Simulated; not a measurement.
# Na4Pr4Te8, PBE +U: a self-consistent calculation at fixed positions

Program: an electronic-structure code (development build), plane waves with its own PAW datasets. The cell is strained, with displaced atoms. It was generated, and needn't be a real material.

## Input

Lengths are in Å, energies in eV and positions fractional. Keys for the starting density, mixing and convergence are left out.

```yaml
crystal:
  lattice:
    - [-0.000497, 6.594827, 6.589346]
    - [6.63985, -0.011231, 6.60008]
    - [6.654841, 6.620551, -0.026221]
  atoms:
    - { symbol: Na, position: [0.013506, 0.98175, 0.981187] }
    - { symbol: Na, position: [0.544217, 0.954615, 0.015268] }
    - { symbol: Na, position: [0.034364, 0.998606, 0.486173] }
    - { symbol: Na, position: [0.015574, 0.508299, 0.958285] }
    - { symbol: Pr, position: [0.491414, 0.517362, 0.474123], spin: 2.0 }
    - { symbol: Pr, position: [0.995417, 0.492262, 0.469784], spin: -2.0 }
    - { symbol: Pr, position: [0.518562, 0.480869, 0.039603], spin: -2.0 }
    - { symbol: Pr, position: [0.48625, 0.990923, 0.554641], spin: 2.0 }
    - { symbol: Te, position: [0.27717, 0.259315, 0.244369] }
    - { symbol: Te, position: [0.248839, 0.725109, 0.765815] }
    - { symbol: Te, position: [0.249364, 0.255423, 0.739904] }
    - { symbol: Te, position: [0.748293, 0.245286, 0.746792] }
    - { symbol: Te, position: [0.739119, 0.2698, 0.255173] }
    - { symbol: Te, position: [0.754841, 0.752934, 0.746953] }
    - { symbol: Te, position: [0.259077, 0.6973, 0.268844] }
    - { symbol: Te, position: [0.734976, 0.756283, 0.239963] }
kpoints:
  mp_grid: { grid: [3, 3, 3], shift: [0.0, 0.0, 0.5] }
magnetization:
  spin_polarized: true
scf:
  occupations: { method: fermi_dirac }
hamiltonian:
  pseudopotentials: { kind: paw }
  xc: pbe
  hubbard:
    sites: [{ species: Pr, l: f, u_eff: 3.75 }]
    projectors: all-electron-ortho-atomic
basis:
  ecutwfc: 420
```

## Result

- Free energy: -89541.0430 eV per cell, -5596.3152 eV per atom (its zero depends on the PAW datasets)
- Energy extrapolated to zero smearing: -89541.0397 eV per cell
- Valence electrons: 216
- k-points at the start of the run: 14
- Spin: collinear

Electrons near each atom are the smooth valence density's integral over a sphere (radii in Å: Na 1.40, Pr 1.40, Te 1.40). The spheres may overlap, only waves up to 11 Å⁻¹ are summed, and the values aren't ionic charges. The spin moments are the program's own, from other spheres that don't overlap.

| Atom | Electrons | Spin moment, μB |
|---|---|---|
| Na 1 | 8.17 | 0.00 |
| Na 2 | 8.25 | 0.00 |
| Na 3 | 8.16 | 0.00 |
| Na 4 | 8.22 | 0.00 |
| Pr 5 | 10.31 | 2.01 |
| Pr 6 | 10.26 | -2.03 |
| Pr 7 | 10.35 | -2.00 |
| Pr 8 | 10.26 | 2.03 |
| Te 9 | 14.20 | 0.01 |
| Te 10 | 14.16 | -0.01 |
| Te 11 | 14.19 | -0.01 |
| Te 12 | 14.13 | 0.01 |
| Te 13 | 14.23 | 0.00 |
| Te 14 | 14.18 | 0.00 |
| Te 15 | 14.29 | 0.01 |
| Te 16 | 14.19 | 0.00 |

Long-wave Fourier components of the smooth valence density, as its integral over the cell times exp(-iG·r), in electrons:

| h k l | d, Å | Re | Im |
|---|---|---|---|
| 0 0 1 | 7.673 | -5.82 | -1.05 |
| 0 1 0 | 7.650 | -14.5 | 2.89 |
| 1 0 0 | 7.633 | -10.4 | -0.78 |
| 1 1 1 | 7.633 | 4.76 | -1.14 |
| 0 1 1 | 6.648 | -0.11 | 14.6 |
| 1 0 1 | 6.613 | 0.96 | 13.3 |
| 1 1 0 | 6.608 | -0.26 | 6.42 |
| 1 1 2 | 4.694 | 0.87 | 1.06 |
| 1 0 -1 | 4.692 | -0.94 | -2.53 |
| 0 1 -1 | 4.687 | 1.60 | -7.11 |
| 1 -1 0 | 4.683 | 1.74 | 5.62 |
| 1 2 1 | 4.681 | -1.06 | 1.14 |
| 2 1 1 | 4.661 | -0.51 | -1.75 |
| 0 1 2 | 4.011 | 1.45 | -5.57 |

This state isn't known to be the ground state. An open f shell has many self-consistent states, and a run often ends in a higher one.
